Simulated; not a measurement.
# CoMo6S8, r2SCAN: a self-consistent calculation at fixed positions

Program: an electronic-structure code (development build), plane waves with its own PAW datasets. The cell is a known structure type with other elements put in, then strained and with its atoms displaced. It was generated, and needn't be a real material.

## Input

Lengths are in Å, energies in eV and positions fractional. Keys for the starting density, mixing and convergence are left out.

```yaml
crystal:
  lattice:
    - [6.818576, 0.064569, -0.045479]
    - [0.235667, 6.356271, 0.094064]
    - [0.127248, 0.252362, 6.48231]
  atoms:
    - { symbol: Co, position: [0.994164, 0.015518, 0.005475] }
    - { symbol: Mo, position: [0.227128, 0.569274, 0.415922] }
    - { symbol: Mo, position: [0.417481, 0.205646, 0.563699] }
    - { symbol: Mo, position: [0.550644, 0.408857, 0.23215] }
    - { symbol: Mo, position: [0.770098, 0.433015, 0.570403] }
    - { symbol: Mo, position: [0.579994, 0.782386, 0.429681] }
    - { symbol: Mo, position: [0.441887, 0.580507, 0.757075] }
    - { symbol: S, position: [0.126592, 0.400959, 0.734735] }
    - { symbol: S, position: [0.736822, 0.119658, 0.37103] }
    - { symbol: S, position: [0.393236, 0.755666, 0.111496] }
    - { symbol: S, position: [0.874142, 0.606302, 0.2652] }
    - { symbol: S, position: [0.249702, 0.880065, 0.601092] }
    - { symbol: S, position: [0.621442, 0.263131, 0.890572] }
    - { symbol: S, position: [0.256442, 0.23578, 0.265778] }
    - { symbol: S, position: [0.752353, 0.735356, 0.742121] }
kpoints:
  mp_grid: { grid: [3, 3, 3], shift: [0.5, 0.0, 0.0] }
magnetization:
  spin_polarized: false
scf:
  occupations: { method: fermi_dirac }
  lower_state_search: "off"
hamiltonian:
  pseudopotentials: { kind: paw }
  xc: r2scan
basis:
  ecutwfc: 500
```

## Result

- Free energy: -42189.5900 eV per cell, -2812.6393 eV per atom (its zero depends on the PAW datasets)
- Energy extrapolated to zero smearing: -42189.3457 eV per cell
- Valence electrons: 149
- k-points at the start of the run: 14
- Spin: not polarised

Electrons near each atom are the smooth valence density's integral over a sphere (radii in Å: Co 1.39, Mo 1.40, S 1.32). The spheres may overlap, only waves up to 11 Å⁻¹ are summed, and the values aren't ionic charges.

| Atom | Electrons |
|---|---|
| Co 1 | 15.69 |
| Mo 2 | 12.97 |
| Mo 3 | 13.01 |
| Mo 4 | 13.05 |
| Mo 5 | 13.05 |
| Mo 6 | 12.99 |
| Mo 7 | 12.99 |
| S 8 | 5.48 |
| S 9 | 5.60 |
| S 10 | 5.46 |
| S 11 | 5.51 |
| S 12 | 5.58 |
| S 13 | 5.50 |
| S 14 | 5.68 |
| S 15 | 5.63 |

Long-wave Fourier components of the smooth valence density, as its integral over the cell times exp(-iG·r), in electrons:

| h k l | d, Å | Re | Im |
|---|---|---|---|
| 1 0 0 | 6.811 | -26.6 | 0.23 |
| 0 0 1 | 6.479 | -27.4 | -2.55 |
| 0 1 0 | 6.345 | -22.2 | -1.63 |
| 1 1 0 | 4.753 | 21.7 | -1.05 |
| 1 0 1 | 4.720 | 23.6 | 1.98 |
| 1 0 -1 | 4.669 | 21.4 | 1.00 |
| 0 1 1 | 4.660 | 21.5 | -3.58 |
| 1 -1 0 | 4.540 | 18.4 | 0.15 |
| 0 1 -1 | 4.416 | 21.5 | -0.39 |
| 1 1 1 | 3.923 | 29.4 | -0.29 |
| 1 -1 -1 | 3.774 | 18.2 | 2.22 |
| 1 1 -1 | 3.747 | 17.4 | 0.18 |
| 1 -1 1 | 3.665 | 18.1 | 2.78 |
| 2 0 0 | 3.406 | 7.25 | 1.18 |

This state isn't known to be the ground state.
